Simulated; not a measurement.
# CdBr2, PBE: a self-consistent calculation at fixed positions

Program: an electronic-structure code (development build), plane waves with its own PAW datasets. The cell is a known structure type with other elements put in, at an estimated volume. It was generated, and needn't be a real material.

## Input

Lengths are in Å, energies in eV and positions fractional. Keys for the starting density, mixing and convergence are left out.

```yaml
crystal:
  lattice:
    - [1.23926, -3.810661, 0.0]
    - [0.0, 2.106838, -3.408542]
    - [6.478417, 0.0, 0.0]
  atoms:
    - { symbol: Cd, position: [0.0, 0.0, 0.0] }
    - { symbol: Br, position: [0.5, 0.75, 0.75] }
    - { symbol: Br, position: [0.5, 0.25, 0.25] }
kpoints:
  mp_grid: { grid: [6, 5, 3], shift: [0.5, 0.0, 0.0] }
magnetization:
  spin_polarized: false
scf:
  occupations: { method: methfessel_paxton, width: 0.0164 }
  lower_state_search: "off"
hamiltonian:
  pseudopotentials: { kind: paw }
  xc: pbe
basis:
  ecutwfc: 420
```

## Result

- Free energy: -13823.3709 eV per cell, -4607.7903 eV per atom (its zero depends on the PAW datasets)
- Energy extrapolated to zero smearing: -13823.3709 eV per cell
- Valence electrons: 34
- k-points at the start of the run: 45
- Spin: not polarised

Electrons near each atom are the smooth valence density's integral over a sphere (radii in Å: Cd 1.40, Br 1.40). The spheres may overlap, only waves up to 11 Å⁻¹ are summed, and the values aren't ionic charges.

| Atom | Electrons |
|---|---|
| Cd 1 | 18.61 |
| Br 2 | 6.09 |
| Br 3 | 6.09 |

Long-wave Fourier components of the smooth valence density, as its integral over the cell times exp(-iG·r), in electrons:

| h k l | d, Å | Re | Im |
|---|---|---|---|
| 0 0 1 | 6.051 | 17.7 | 0.00 |
| 0 1 0 | 3.409 | 14.5 | 0.00 |
| 1 0 1 | 3.409 | 14.5 | 0.00 |
| 1 -1 0 | 3.409 | 14.5 | 0.00 |
| 1 -1 1 | 3.241 | 7.53 | 0.00 |
| 0 1 1 | 3.241 | 7.53 | 0.00 |
| 1 0 0 | 3.241 | 7.53 | 0.00 |
| 0 0 2 | 3.026 | 7.76 | 0.00 |
| 0 1 -1 | 2.757 | 17.5 | 0.00 |
| 1 0 2 | 2.757 | 17.5 | 0.00 |
| 1 -1 -1 | 2.757 | 17.5 | 0.00 |
| 0 1 2 | 2.509 | 11.7 | 0.00 |
| 1 -1 2 | 2.509 | 11.7 | 0.00 |
| 1 0 -1 | 2.509 | 11.7 | 0.00 |

This state isn't known to be the ground state.
